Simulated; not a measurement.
# C3H6, r2SCAN: a self-consistent calculation at fixed positions

Program: an electronic-structure code (development build), plane waves with its own PAW datasets. The system is an isolated atom, molecule or cluster in a periodic box.

## Input

Lengths are in Å, energies in eV and positions fractional. Keys for the starting density, mixing and convergence are left out.

```yaml
crystal:
  lattice:
    - [10.56954, 0.0, 0.0]
    - [0.0, 10.890308, 0.0]
    - [0.0, 0.0, 12.405903]
  atoms:
    - { symbol: C, position: [0.530603234, 0.471379331, 0.509240411] }
    - { symbol: C, position: [0.478517865, 0.544501321, 0.585611427] }
    - { symbol: C, position: [0.462620721, 0.475295571, 0.400343423] }
    - { symbol: H, position: [0.601271202, 0.403946918, 0.519828433] }
    - { symbol: H, position: [0.52889114, 0.551438243, 0.660292378] }
    - { symbol: H, position: [0.41215794, 0.613015547, 0.570575182] }
    - { symbol: H, position: [0.424553069, 0.55376445, 0.388161482] }
    - { symbol: H, position: [0.398728798, 0.386984453, 0.39113185] }
    - { symbol: H, position: [0.529817433, 0.468664954, 0.339707622] }
kpoints:
  mp_grid: { grid: [1, 1, 1], shift: [0.0, 0.0, 0.0] }
magnetization:
  spin_polarized: false
scf:
  occupations: { method: fermi_dirac }
  lower_state_search: "off"
hamiltonian:
  pseudopotentials: { kind: paw }
  xc: r2scan
basis:
  ecutwfc: 500
```

## Result

- Free energy: -850.2720 eV per cell, -94.4747 eV per atom (its zero depends on the PAW datasets)
- Energy extrapolated to zero smearing: -850.2720 eV per cell
- Valence electrons: 18
- k-points at the start of the run: 1
- Spin: not polarised

Electrons near each atom are the smooth valence density's integral over a sphere (radii in Å: C 1.06, H 0.66). The spheres may overlap, only waves up to 11 Å⁻¹ are summed, and the values aren't ionic charges.

| Atom | Electrons |
|---|---|
| C 1 | 4.57 |
| C 2 | 4.62 |
| C 3 | 4.76 |
| H 4 | 0.92 |
| H 5 | 0.90 |
| H 6 | 0.93 |
| H 7 | 1.07 |
| H 8 | 0.77 |
| H 9 | 0.96 |

Long-wave Fourier components of the smooth valence density, as its integral over the cell times exp(-iG·r), in electrons:

| h k l | d, Å | Re | Im |
|---|---|---|---|
| 0 0 1 | 12.406 | -14.7 | -0.73 |
| 0 1 0 | 10.890 | -16.3 | -0.33 |
| 1 0 0 | 10.569 | -16.4 | -1.28 |
| 0 1 1 | 8.184 | 11.8 | 1.11 |
| 0 1 -1 | 8.184 | 14.9 | -0.35 |
| 1 0 1 | 8.046 | 12.7 | 1.46 |
| 1 0 -1 | 8.046 | 14.2 | 0.32 |
| 1 1 0 | 7.585 | 15.4 | 1.28 |
| 1 -1 0 | 7.585 | 14.5 | 0.86 |
| 1 1 1 | 6.471 | -10.6 | -1.24 |
| 1 1 -1 | 6.471 | -14.8 | -0.78 |
| 1 -1 1 | 6.471 | -12.5 | -1.42 |
| 1 -1 -1 | 6.471 | -11.0 | 0.49 |
| 0 0 2 | 6.203 | 7.28 | 0.63 |

This state isn't known to be the ground state.
